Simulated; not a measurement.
# SnPd3, LDA: a self-consistent calculation at fixed positions

Program: an electronic-structure code (development build), plane waves with its own PAW datasets. The cell matches entry 1538081 of the Crystallography Open Database, at 0.991 times its volume per atom.

## Input

Lengths are in Å, energies in eV and positions fractional. Keys for the starting density, mixing and convergence are left out.

```yaml
crystal:
  lattice:
    - [3.96386076, 0.0, 0.0]
    - [0.0, 3.96386076, 0.0]
    - [0.0, 0.0, 3.96386076]
  atoms:
    - { symbol: Sn, position: [0.0, 0.0, 0.0] }
    - { symbol: Pd, position: [0.0, 0.5, 0.5], spin: 1, spin_axis: [-0.4263, 0.86125, 0.27661] }
    - { symbol: Pd, position: [0.5, 0.0, 0.5], spin: 1, spin_axis: [0.52354, 0.72101, 0.45392] }
    - { symbol: Pd, position: [0.5, 0.5, 0.0], spin: 1, spin_axis: [-0.72151, -0.47447, 0.50429] }
kpoints:
  mp_grid: { grid: [5, 5, 5], shift: [0.0, 0.0, 0.0] }
magnetization:
  noncollinear: true
  spin_orbit: false
scf:
  occupations: { method: methfessel_paxton, width: 0.2379 }
hamiltonian:
  pseudopotentials: { kind: paw }
  xc: lda
basis:
  ecutwfc: 420
```

## Result

- Free energy: -26415.4144 eV per cell, -6603.8536 eV per atom (its zero depends on the PAW datasets)
- Energy extrapolated to zero smearing: -26415.4126 eV per cell
- Valence electrons: 68
- k-points at the start of the run: 27
- Spin: spinor wavefunctions, with every site's spin moment under 0.01 μB

Electrons near each atom are the smooth valence density's integral over a sphere (radii in Å: Sn 1.40, Pd 1.40). The spheres may overlap, only waves up to 11 Å⁻¹ are summed, and the values aren't ionic charges.

| Atom | Electrons |
|---|---|
| Sn 1 | 12.42 |
| Pd 2 | 17.44 |
| Pd 3 | 17.44 |
| Pd 4 | 17.44 |

Long-wave Fourier components of the smooth valence density, as its integral over the cell times exp(-iG·r), in electrons:

| h k l | d, Å | Re | Im |
|---|---|---|---|
| 0 0 1 | 3.964 | -3.98 | 0.00 |
| 0 1 0 | 3.964 | -3.98 | 0.00 |
| 1 0 0 | 3.964 | -3.98 | 0.00 |
| 0 1 1 | 2.803 | -3.35 | 0.00 |
| 0 1 -1 | 2.803 | -3.35 | 0.00 |
| 1 0 1 | 2.803 | -3.35 | 0.00 |
| 1 0 -1 | 2.803 | -3.35 | 0.00 |
| 1 1 0 | 2.803 | -3.35 | 0.00 |
| 1 -1 0 | 2.803 | -3.35 | 0.00 |
| 1 1 1 | 2.288 | 32.8 | 0.00 |
| 1 1 -1 | 2.288 | 32.8 | 0.00 |
| 1 -1 1 | 2.288 | 32.8 | 0.00 |
| 1 -1 -1 | 2.288 | 32.8 | 0.00 |
| 0 0 2 | 1.982 | 27.0 | 0.00 |

This state isn't known to be the ground state.
